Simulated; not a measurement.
# Rh4Si4Ta4, r2SCAN: a self-consistent calculation at fixed positions

Program: an electronic-structure code (development build), plane waves with its own PAW datasets. The cell is a known structure type with other elements put in, at an estimated volume. It was generated, and needn't be a real material.

## Input

Lengths are in Å, energies in eV and positions fractional. Keys for the starting density, mixing and convergence are left out.

```yaml
crystal:
  lattice:
    - [6.467106, 0.0, 0.0]
    - [0.0, 3.796484, 0.0]
    - [0.0, 0.0, 7.387066]
  atoms:
    - { symbol: Rh, position: [0.1456, 0.25, 0.5617] }
    - { symbol: Rh, position: [0.3544, 0.75, 0.0617] }
    - { symbol: Rh, position: [0.6456, 0.25, 0.9383] }
    - { symbol: Rh, position: [0.8544, 0.75, 0.4383] }
    - { symbol: Si, position: [0.7693, 0.25, 0.6284] }
    - { symbol: Si, position: [0.7307, 0.75, 0.1284] }
    - { symbol: Si, position: [0.2693, 0.25, 0.8716] }
    - { symbol: Si, position: [0.2307, 0.75, 0.3716] }
    - { symbol: Ta, position: [0.0257, 0.25, 0.1735] }
    - { symbol: Ta, position: [0.4743, 0.75, 0.6735] }
    - { symbol: Ta, position: [0.5257, 0.25, 0.3265] }
    - { symbol: Ta, position: [0.9743, 0.75, 0.8265] }
kpoints:
  mp_grid: { grid: [3, 5, 3], shift: [0.0, 0.0, 0.0] }
magnetization:
  spin_polarized: false
scf:
  occupations: { method: fermi_dirac }
  lower_state_search: "off"
hamiltonian:
  pseudopotentials: { kind: paw }
  xc: r2scan
basis:
  ecutwfc: 500
```

## Result

- Free energy: -68005.0978 eV per cell, -5667.0915 eV per atom (its zero depends on the PAW datasets)
- Energy extrapolated to zero smearing: -68005.0440 eV per cell
- Valence electrons: 136
- k-points at the start of the run: 12
- Spin: not polarised

Electrons near each atom are the smooth valence density's integral over a sphere (radii in Å: Rh 1.40, Si 1.40, Ta 1.40). The spheres may overlap, only waves up to 11 Å⁻¹ are summed, and the values aren't ionic charges.

| Atom | Electrons |
|---|---|
| Rh 1 | 16.64 |
| Rh 2 | 16.64 |
| Rh 3 | 16.64 |
| Rh 4 | 16.64 |
| Si 5 | 4.01 |
| Si 6 | 4.01 |
| Si 7 | 4.01 |
| Si 8 | 4.01 |
| Ta 9 | 11.07 |
| Ta 10 | 11.07 |
| Ta 11 | 11.07 |
| Ta 12 | 11.07 |

Long-wave Fourier components of the smooth valence density, as its integral over the cell times exp(-iG·r), in electrons:

| h k l | d, Å | Re | Im |
|---|---|---|---|
| 1 0 1 | 4.866 | -14.8 | 0.00 |
| 1 0 -1 | 4.866 | -14.8 | 0.00 |
| 0 0 2 | 3.693 | 16.9 | 0.00 |
| 0 1 1 | 3.377 | -4.28 | 0.00 |
| 0 1 -1 | 3.377 | 4.28 | 0.00 |
| 2 0 0 | 3.234 | 10.1 | 0.00 |
| 1 0 2 | 3.207 | -23.7 | 0.00 |
| 1 0 -2 | 3.207 | 23.7 | 0.00 |
| 1 1 1 | 2.993 | 26.5 | 0.00 |
| 1 1 -1 | 2.993 | 26.5 | 0.00 |
| 1 -1 1 | 2.993 | -26.5 | 0.00 |
| 1 -1 -1 | 2.993 | -26.5 | 0.00 |
| 2 0 1 | 2.962 | 7.59 | 0.00 |
| 2 0 -1 | 2.962 | -7.59 | 0.00 |

This state isn't known to be the ground state.
